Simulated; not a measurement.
# Cu4CdZn, a composed functional: a self-consistent calculation at fixed positions

Program: an electronic-structure code (development build), plane waves with its own PAW datasets. The cell is a known structure type with other elements put in, at an estimated volume. It was generated, and needn't be a real material.

## Input

Lengths are in Å, energies in eV and positions fractional. Keys for the starting density, mixing and convergence are left out.

```yaml
crystal:
  lattice:
    - [0.0, 3.466336, 3.466336]
    - [3.466336, 0.0, 3.466336]
    - [3.466336, 3.466336, 0.0]
  atoms:
    - { symbol: Cu, position: [0.37413, 0.37413, 0.37413] }
    - { symbol: Cu, position: [0.87761, 0.37413, 0.37413] }
    - { symbol: Cu, position: [0.37413, 0.37413, 0.87761] }
    - { symbol: Cu, position: [0.37413, 0.87761, 0.37413] }
    - { symbol: Cd, position: [0.0, 0.0, 0.0] }
    - { symbol: Zn, position: [0.75, 0.75, 0.75] }
kpoints:
  mp_grid: { grid: [3, 3, 3], shift: [0, 0, 0] }
magnetization:
  spin_polarized: false
scf:
  occupations: { method: fermi_dirac }
hamiltonian:
  pseudopotentials: { kind: paw }
  xc:
    exchange: pbe
    correlation: pbe
    exx: { coeff: 0.17, omega: 0.135 }
basis:
  ecutwfc: 420
```

## Result

The hybrid ran on the mesh above. Its free energy and density were then corrected to a 5×5×5 mesh, by adding the change that a PBE run showed between the two meshes.

- Free energy: -38073.5277 eV per cell, -6345.5880 eV per atom (its zero depends on the PAW datasets)
- Valence electrons: 108
- k-points at the start of the run: 4
- Spin: not polarised

Electrons near each atom are the smooth valence density's integral over a sphere (radii in Å: Cu 1.40, Cd 1.40, Zn 1.40). The spheres may overlap, only waves up to 11 Å⁻¹ are summed, and the values aren't ionic charges.

| Atom | Electrons |
|---|---|
| Cu 1 | 18.86 |
| Cu 2 | 18.86 |
| Cu 3 | 18.86 |
| Cu 4 | 18.86 |
| Cd 5 | 18.62 |
| Zn 6 | 10.94 |

Long-wave Fourier components of the smooth valence density, as its integral over the cell times exp(-iG·r), in electrons:

| h k l | d, Å | Re | Im |
|---|---|---|---|
| 0 0 1 | 4.003 | -6.85 | -13.7 |
| 0 1 0 | 4.003 | -6.85 | -13.7 |
| 1 0 0 | 4.003 | -6.85 | -13.7 |
| 1 1 1 | 4.003 | -6.85 | 13.7 |
| 0 1 1 | 3.466 | 4.94 | 0.00 |
| 1 0 1 | 3.466 | 4.94 | 0.00 |
| 1 1 0 | 3.466 | 4.94 | 0.00 |
| 0 1 -1 | 2.451 | 18.9 | 0.00 |
| 1 0 -1 | 2.451 | 18.9 | 0.00 |
| 1 1 2 | 2.451 | 18.9 | 0.00 |
| 1 2 1 | 2.451 | 18.9 | 0.00 |
| 1 -1 0 | 2.451 | 18.9 | 0.00 |
| 2 1 1 | 2.451 | 18.9 | 0.00 |
| 0 1 2 | 2.090 | 26.5 | -23.2 |

This state isn't known to be the ground state.
